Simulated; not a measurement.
# Ge4Pd3Ni, LDA: a self-consistent calculation at fixed positions

Program: an electronic-structure code (development build), plane waves with its own PAW datasets. The cell is a crystal's, with a point defect. It was generated, and needn't be a real material.

## Input

Lengths are in Å, energies in eV and positions fractional. Keys for the starting density, mixing and convergence are left out.

```yaml
crystal:
  lattice:
    - [4.801325, -0.004201, 0.011071]
    - [-0.004201, 4.800226, 0.006981]
    - [0.011071, 0.006981, 4.800251]
  atoms:
    - { symbol: Ge, position: [0.844601, 0.895621, 0.812738] }
    - { symbol: Ge, position: [0.644762, 0.145006, 0.353271] }
    - { symbol: Ge, position: [0.328542, 0.652603, 0.128041] }
    - { symbol: Ge, position: [0.132792, 0.356122, 0.667498] }
    - { symbol: Pd, position: [0.164138, 0.154263, 0.155205], spin: 1, spin_axis: [0.19126, -0.39989, 0.89639] }
    - { symbol: Ni, position: [0.373188, 0.918162, 0.665467], spin: 2, spin_axis: [0.70919, -0.33354, -0.62113] }
    - { symbol: Pd, position: [0.673359, 0.392317, 0.84315], spin: 1, spin_axis: [-0.88232, 0.34838, 0.31647] }
    - { symbol: Pd, position: [0.92313, 0.647817, 0.358148], spin: 1, spin_axis: [0.93737, -0.11541, -0.32865] }
kpoints:
  mp_grid: { grid: [4, 4, 4], shift: [0.5, 0.5, 0.5] }
magnetization:
  noncollinear: true
  spin_orbit: false
scf:
  occupations: { method: fermi_dirac, width: 0.1269 }
hamiltonian:
  pseudopotentials: { kind: paw }
  xc: lda
basis:
  ecutwfc: 420
```

## Result

- Free energy: -43171.4053 eV per cell, -5396.4257 eV per atom (its zero depends on the PAW datasets)
- Energy extrapolated to zero smearing: -43171.3208 eV per cell
- Valence electrons: 128
- k-points at the start of the run: 64
- Spin: spinor wavefunctions, with every site's spin moment under 0.01 μB

Electrons near each atom are the smooth valence density's integral over a sphere (radii in Å: Ge 1.40, Pd 1.40, Ni 1.38). The spheres may overlap, only waves up to 11 Å⁻¹ are summed, and the values aren't ionic charges.

| Atom | Electrons |
|---|---|
| Ge 1 | 13.35 |
| Ge 2 | 13.27 |
| Ge 3 | 13.42 |
| Ge 4 | 13.53 |
| Pd 5 | 17.70 |
| Ni 6 | 17.95 |
| Pd 7 | 17.68 |
| Pd 8 | 17.75 |

Long-wave Fourier components of the smooth valence density, as its integral over the cell times exp(-iG·r), in electrons:

| h k l | d, Å | Re | Im |
|---|---|---|---|
| 1 0 0 | 4.801 | 4.57 | -4.10 |
| 0 1 0 | 4.800 | 4.25 | -3.63 |
| 0 0 1 | 4.800 | -1.10 | 5.46 |
| 1 0 1 | 3.402 | -8.65 | -10.4 |
| 0 1 1 | 3.399 | -4.03 | 0.69 |
| 1 -1 0 | 3.398 | -9.10 | -7.25 |
| 1 1 0 | 3.392 | -6.99 | -4.32 |
| 0 1 -1 | 3.389 | -5.22 | -6.83 |
| 1 0 -1 | 3.387 | 3.93 | 5.34 |
| 1 1 1 | 2.777 | 30.2 | -5.45 |
| 1 -1 1 | 2.775 | 16.2 | 4.15 |
| 1 -1 -1 | 2.772 | 19.2 | 5.19 |
| 1 1 -1 | 2.763 | 10.1 | -5.16 |
| 2 0 0 | 2.401 | -15.3 | 2.01 |

This state isn't known to be the ground state.
